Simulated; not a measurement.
# F6PdZn, PBE: a self-consistent calculation at fixed positions

Program: an electronic-structure code (development build), plane waves with its own PAW datasets. The cell is strained, with displaced atoms. It was generated, and needn't be a real material.

## Input

Lengths are in Å, energies in eV and positions fractional. Keys for the starting density, mixing and convergence are left out.

```yaml
crystal:
  lattice:
    - [2.304984, 4.156714, 0.05467]
    - [-2.456656, 4.244282, 0.085237]
    - [0.022378, -2.725866, 4.521305]
  atoms:
    - { symbol: F, position: [0.244417, 0.628685, 0.775704] }
    - { symbol: F, position: [0.891475, 0.239872, 0.758396] }
    - { symbol: F, position: [0.629321, 0.906678, 0.780597] }
    - { symbol: F, position: [0.746386, 0.367021, 0.212876] }
    - { symbol: F, position: [0.092375, 0.759413, 0.237036] }
    - { symbol: F, position: [0.370299, 0.093474, 0.218961] }
    - { symbol: Pd, position: [0.993037, 0.995841, 0.002266] }
    - { symbol: Zn, position: [0.495358, 0.505186, 0.495654] }
kpoints:
  mp_grid: { grid: [5, 5, 4], shift: [0.5, 0.5, 0.5] }
magnetization:
  spin_polarized: false
scf:
  occupations: { method: fermi_dirac }
  lower_state_search: "off"
hamiltonian:
  pseudopotentials: { kind: paw }
  xc: pbe
basis:
  ecutwfc: 420
```

## Result

- Free energy: -15137.1849 eV per cell, -1892.1481 eV per atom (its zero depends on the PAW datasets)
- Energy extrapolated to zero smearing: -15137.1848 eV per cell
- Valence electrons: 72
- k-points at the start of the run: 50
- Spin: not polarised

Electrons near each atom are the smooth valence density's integral over a sphere (radii in Å: F 0.96, Pd 1.40, Zn 1.40). The spheres may overlap, only waves up to 11 Å⁻¹ are summed, and the values aren't ionic charges.

| Atom | Electrons |
|---|---|
| F 1 | 6.80 |
| F 2 | 6.75 |
| F 3 | 6.82 |
| F 4 | 6.83 |
| F 5 | 6.79 |
| F 6 | 6.77 |
| Pd 7 | 19.44 |
| Zn 8 | 11.59 |

Long-wave Fourier components of the smooth valence density, as its integral over the cell times exp(-iG·r), in electrons:

| h k l | d, Å | Re | Im |
|---|---|---|---|
| 0 0 1 | 4.566 | 10.2 | -0.35 |
| 0 1 0 | 4.051 | 6.72 | 0.53 |
| 1 1 -1 | 3.977 | 5.49 | 1.10 |
| 1 0 0 | 3.914 | 5.47 | 0.79 |
| 1 1 0 | 3.631 | 26.4 | 1.61 |
| 0 1 -1 | 3.542 | 25.0 | -0.04 |
| 1 0 -1 | 3.494 | 24.2 | 1.07 |
| 0 1 1 | 2.691 | 15.8 | -0.19 |
| 1 0 1 | 2.630 | 13.8 | 1.00 |
| 1 1 -2 | 2.612 | 16.2 | 0.46 |
| 1 2 -1 | 2.451 | 3.65 | 0.26 |
| 1 -1 0 | 2.380 | 3.03 | 0.26 |
| 2 1 -1 | 2.375 | 2.42 | 0.82 |
| 1 1 1 | 2.329 | 0.49 | 0.42 |

This state isn't known to be the ground state.
